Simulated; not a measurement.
# GdInPd2, PBE: a self-consistent calculation at fixed positions

Program: an electronic-structure code (development build), plane waves with its own PAW datasets. The cell is strained, with displaced atoms. It was generated, and needn't be a real material.

## Input

Lengths are in Å, energies in eV and positions fractional. Keys for the starting density, mixing and convergence are left out.

```yaml
crystal:
  lattice:
    - [-0.001262, 3.405432, 3.401382]
    - [3.406523, -0.000832, 3.400952]
    - [3.408911, 3.40739, -0.00322]
  atoms:
    - { symbol: Gd, position: [0.542029, 0.541587, 0.479282] }
    - { symbol: In, position: [0.020604, 0.972035, 0.04805] }
    - { symbol: Pd, position: [0.265152, 0.222751, 0.239125] }
    - { symbol: Pd, position: [0.74395, 0.767336, 0.758967] }
kpoints:
  mp_grid: { grid: [5, 5, 5], shift: [0.0, 0.0, 0.5] }
magnetization:
  spin_polarized: true
scf:
  occupations: { method: methfessel_paxton, width: 0.0526 }
hamiltonian:
  pseudopotentials: { kind: paw }
  xc: pbe
basis:
  ecutwfc: 420
```

## Result

- Free energy: -28878.4083 eV per cell, -7219.6021 eV per atom (its zero depends on the PAW datasets)
- Energy extrapolated to zero smearing: -28878.4083 eV per cell
- Valence electrons: 67
- k-points at the start of the run: 63
- Spin: collinear
- Total spin moment of the cell: about 7.1 μB

Electrons near each atom are the smooth valence density's integral over a sphere (radii in Å: Gd 1.40, In 1.40, Pd 1.40). The spheres may overlap, only waves up to 11 Å⁻¹ are summed, and the values aren't ionic charges. The spin moments are the program's own, from other spheres that don't overlap.

| Atom | Electrons | Spin moment, μB |
|---|---|---|
| Gd 1 | 15.85 | 6.92 |
| In 2 | 11.56 | 0.00 |
| Pd 3 | 17.33 | 0.01 |
| Pd 4 | 17.31 | 0.01 |

Long-wave Fourier components of the smooth valence density, as its integral over the cell times exp(-iG·r), in electrons:

| h k l | d, Å | Re | Im |
|---|---|---|---|
| 0 0 1 | 3.936 | -2.02 | -4.38 |
| 1 0 0 | 3.933 | -4.92 | 2.17 |
| 0 1 0 | 3.932 | 0.75 | 5.01 |
| 1 1 1 | 3.931 | -6.52 | 2.52 |
| 0 1 1 | 3.408 | -5.32 | -3.51 |
| 1 0 1 | 3.407 | -6.57 | -4.48 |
| 1 1 0 | 3.403 | -7.20 | -5.47 |
| 1 1 2 | 2.410 | 31.7 | -5.08 |
| 1 0 -1 | 2.409 | 32.3 | -2.81 |
| 1 -1 0 | 2.409 | 32.5 | -2.94 |
| 0 1 -1 | 2.409 | 31.8 | 0.07 |
| 1 2 1 | 2.407 | 30.7 | -4.81 |
| 2 1 1 | 2.407 | 31.0 | -7.72 |
| 0 1 2 | 2.056 | -6.37 | -2.20 |

This state isn't known to be the ground state.
